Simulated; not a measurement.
# NdBrF, r2SCAN: a self-consistent calculation at fixed positions

Program: an electronic-structure code (development build), plane waves with its own PAW datasets. The system is an isolated atom, molecule or cluster in a periodic box.

## Input

Lengths are in Å, energies in eV and positions fractional. Keys for the starting density, mixing and convergence are left out.

```yaml
crystal:
  lattice:
    - [13.936729, 0.0, 0.0]
    - [0.0, 13.041108, 0.0]
    - [0.0, 0.0, 13.109899]
  atoms:
    - { symbol: Nd, position: [0.578118079, 0.436118493, 0.43726075], spin: 3 }
    - { symbol: Br, position: [0.613453126, 0.586906355, 0.589073952] }
    - { symbol: F, position: [0.386546874, 0.413093645, 0.410926048] }
kpoints:
  mp_grid: { grid: [1, 1, 1], shift: [0.0, 0.0, 0.0] }
magnetization:
  spin_polarized: true
scf:
  occupations: { method: fermi_dirac }
hamiltonian:
  pseudopotentials: { kind: paw }
  xc: r2scan
basis:
  ecutwfc: 500
```

## Result

- Free energy: -10949.6539 eV per cell, -3649.8846 eV per atom (its zero depends on the PAW datasets)
- Energy extrapolated to zero smearing: -10949.6442 eV per cell
- Valence electrons: 28
- k-points at the start of the run: 1
- Spin: collinear
- Total spin moment of the cell: about 4.0 μB

Electrons near each atom are the smooth valence density's integral over a sphere (radii in Å: Nd 1.40, Br 1.40, F 0.96). The spheres may overlap, only waves up to 11 Å⁻¹ are summed, and the values aren't ionic charges. The spin moments are the program's own, from other spheres that don't overlap.

| Atom | Electrons | Spin moment, μB |
|---|---|---|
| Nd 1 | 11.58 | 3.81 |
| Br 2 | 6.09 | -0.03 |
| F 3 | 6.63 | -0.03 |

Long-wave Fourier components of the smooth valence density, as its integral over the cell times exp(-iG·r), in electrons:

| h k l | d, Å | Re | Im |
|---|---|---|---|
| 1 0 0 | 13.937 | -22.1 | 5.59 |
| 0 0 1 | 13.110 | -23.9 | -4.94 |
| 0 1 0 | 13.041 | -23.9 | -5.02 |
| 1 0 1 | 9.549 | 16.1 | -0.62 |
| 1 0 -1 | 9.549 | 21.7 | -9.21 |
| 1 1 0 | 9.522 | 16.3 | -0.53 |
| 1 -1 0 | 9.522 | 21.6 | -9.25 |
| 0 1 1 | 9.246 | 14.8 | 8.98 |
| 0 1 -1 | 9.246 | 26.1 | 0.08 |
| 1 1 1 | 7.705 | -7.64 | -4.10 |
| 1 1 -1 | 7.705 | -20.8 | 4.88 |
| 1 -1 1 | 7.705 | -20.5 | 5.01 |
| 1 -1 -1 | 7.705 | -16.1 | 11.5 |
| 2 0 0 | 6.968 | 8.18 | -8.42 |

This state isn't known to be the ground state.
